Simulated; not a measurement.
# IAlTe2O8, r2SCAN: a self-consistent calculation at fixed positions

Program: an electronic-structure code (development build), plane waves with its own PAW datasets. The cell is a known structure type with other elements put in, at an estimated volume. It was generated, and needn't be a real material.

## Input

Lengths are in Å, energies in eV and positions fractional. Keys for the starting density, mixing and convergence are left out.

```yaml
crystal:
  lattice:
    - [5.082461, 0.0, 0.0]
    - [-2.54123, 4.401545, 0.0]
    - [0.0, 0.0, 8.596767]
  atoms:
    - { symbol: I, position: [0.0, 0.0, 0.0] }
    - { symbol: Al, position: [0.0, 0.0, 0.5] }
    - { symbol: Te, position: [0.3333, 0.6667, 0.222] }
    - { symbol: Te, position: [0.6667, 0.3333, 0.778] }
    - { symbol: O, position: [0.3333, 0.6667, 0.016] }
    - { symbol: O, position: [0.6667, 0.3333, 0.984] }
    - { symbol: O, position: [0.328, 0.344, 0.317] }
    - { symbol: O, position: [0.656, 0.984, 0.317] }
    - { symbol: O, position: [0.016, 0.672, 0.317] }
    - { symbol: O, position: [0.344, 0.328, 0.683] }
    - { symbol: O, position: [0.984, 0.656, 0.683] }
    - { symbol: O, position: [0.672, 0.016, 0.683] }
kpoints:
  mp_grid: { grid: [4, 4, 2], shift: [0.0, 0.0, 0.5] }
magnetization:
  spin_polarized: false
scf:
  occupations: { method: fermi_dirac }
  lower_state_search: "off"
hamiltonian:
  pseudopotentials: { kind: paw }
  xc: r2scan
basis:
  ecutwfc: 500
```

## Result

- Free energy: -26592.0433 eV per cell, -2216.0036 eV per atom (its zero depends on the PAW datasets)
- Energy extrapolated to zero smearing: -26591.9553 eV per cell
- Valence electrons: 100
- k-points at the start of the run: 10
- Spin: not polarised

Electrons near each atom are the smooth valence density's integral over a sphere (radii in Å: I 1.40, Al 1.40, Te 1.40, O 0.95). The spheres may overlap, only waves up to 11 Å⁻¹ are summed, and the values aren't ionic charges.

| Atom | Electrons |
|---|---|
| I 1 | 14.84 |
| Al 2 | 1.29 |
| Te 3 | 15.56 |
| Te 4 | 15.56 |
| O 5 | 5.69 |
| O 6 | 5.69 |
| O 7 | 5.71 |
| O 8 | 5.71 |
| O 9 | 5.71 |
| O 10 | 5.71 |
| O 11 | 5.71 |
| O 12 | 5.71 |

Long-wave Fourier components of the smooth valence density, as its integral over the cell times exp(-iG·r), in electrons:

| h k l | d, Å | Re | Im |
|---|---|---|---|
| 0 0 1 | 8.597 | 15.7 | 0.00 |
| 1 0 0 | 4.402 | -3.43 | 0.00 |
| 0 1 0 | 4.402 | -3.43 | 0.00 |
| 1 -1 0 | 4.402 | -3.45 | 0.00 |
| 0 0 2 | 4.298 | -19.1 | 0.00 |
| 0 1 1 | 3.918 | 25.5 | 0.00 |
| 0 1 -1 | 3.918 | -16.3 | 0.00 |
| 1 0 1 | 3.918 | -16.3 | 0.00 |
| 1 0 -1 | 3.918 | 25.5 | 0.00 |
| 1 -1 1 | 3.918 | 25.5 | 0.00 |
| 1 -1 -1 | 3.918 | -16.3 | 0.00 |
| 0 1 2 | 3.075 | 20.9 | 0.00 |
| 0 1 -2 | 3.075 | 8.77 | 0.00 |
| 1 0 2 | 3.075 | 8.77 | 0.00 |

This state isn't known to be the ground state.
